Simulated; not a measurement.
# O6K4Si2Li2, a composed functional: a self-consistent calculation at fixed positions

Program: an electronic-structure code (development build), plane waves with its own PAW datasets. The cell is a known structure type with other elements put in, then strained and with its atoms displaced. It was generated, and needn't be a real material.

## Input

Lengths are in Å, energies in eV and positions fractional. Keys for the starting density, mixing and convergence are left out.

```yaml
crystal:
  lattice:
    - [4.398453, 3.064378, 0.007885]
    - [4.367042, -3.019124, -0.034556]
    - [1.623142, -0.041828, -7.193114]
  atoms:
    - { symbol: O, position: [0.896747, 0.572211, 0.921448] }
    - { symbol: O, position: [0.445499, 0.082054, 0.084962] }
    - { symbol: K, position: [0.988977, 0.998602, 6.9e-05] }
    - { symbol: Si, position: [0.47567, 0.24555, 0.215807] }
    - { symbol: Si, position: [0.782663, 0.491051, 0.795716] }
    - { symbol: Li, position: [0.511332, 0.763354, 0.027776] }
    - { symbol: Li, position: [0.249876, 0.455358, 0.984209] }
    - { symbol: K, position: [0.503387, 0.128877, 0.679338] }
    - { symbol: K, position: [0.821408, 0.502804, 0.321064] }
    - { symbol: O, position: [0.504072, 0.620848, 0.788456] }
    - { symbol: O, position: [0.338744, 0.50533, 0.238986] }
    - { symbol: O, position: [0.666488, 0.063245, 0.310831] }
    - { symbol: O, position: [0.9262, 0.334936, 0.665132] }
    - { symbol: K, position: [0.174601, 0.837251, 0.495008] }
kpoints:
  mp_grid: { grid: [4, 4, 3], shift: [0.0, 0.0, 0.5] }
magnetization:
  spin_polarized: false
scf:
  occupations: { method: methfessel_paxton, width: 0.0136 }
  lower_state_search: "off"
hamiltonian:
  pseudopotentials: { kind: paw }
  xc:
    exchange: { pbe: { weight: 1.0, kappa: 0.958, mu: 0.1188 } }
    correlation: pbe
basis:
  ecutwfc: 420
```

## Result

- Free energy: -11044.7971 eV per cell, -788.9141 eV per atom (its zero depends on the PAW datasets)
- Energy extrapolated to zero smearing: -11044.7970 eV per cell
- Valence electrons: 86
- k-points at the start of the run: 26
- Spin: not polarised

Electrons near each atom are the smooth valence density's integral over a sphere (radii in Å: O 0.95, K 1.40, Si 1.40, Li 1.40). The spheres may overlap, only waves up to 11 Å⁻¹ are summed, and the values aren't ionic charges.

| Atom | Electrons |
|---|---|
| O 1 | 6.00 |
| O 2 | 5.95 |
| K 3 | 8.00 |
| Si 4 | 10.50 |
| Si 5 | 10.43 |
| Li 6 | 4.01 |
| Li 7 | 3.78 |
| K 8 | 7.91 |
| K 9 | 7.93 |
| O 10 | 5.98 |
| O 11 | 6.03 |
| O 12 | 6.05 |
| O 13 | 6.02 |
| K 14 | 7.88 |

Long-wave Fourier components of the smooth valence density, as its integral over the cell times exp(-iG·r), in electrons:

| h k l | d, Å | Re | Im |
|---|---|---|---|
| 0 0 1 | 7.188 | 6.82 | -1.27 |
| 1 0 0 | 4.986 | -5.17 | 4.88 |
| 0 1 0 | 4.925 | -3.35 | -3.11 |
| 0 1 1 | 4.357 | -1.36 | -1.24 |
| 1 0 1 | 4.346 | -2.88 | 3.38 |
| 1 1 0 | 4.272 | -0.72 | -0.55 |
| 1 1 1 | 4.096 | 6.73 | 1.03 |
| 1 0 -1 | 3.886 | 0.65 | -2.84 |
| 0 1 -1 | 3.821 | 0.08 | 3.88 |
| 0 0 2 | 3.594 | -4.67 | 0.80 |
| 1 1 -1 | 3.358 | -15.8 | 1.25 |
| 0 1 2 | 3.118 | 3.02 | -1.25 |
| 1 1 2 | 3.114 | 6.71 | 0.77 |
| 1 0 2 | 3.095 | 5.75 | -2.02 |

This state isn't known to be the ground state.
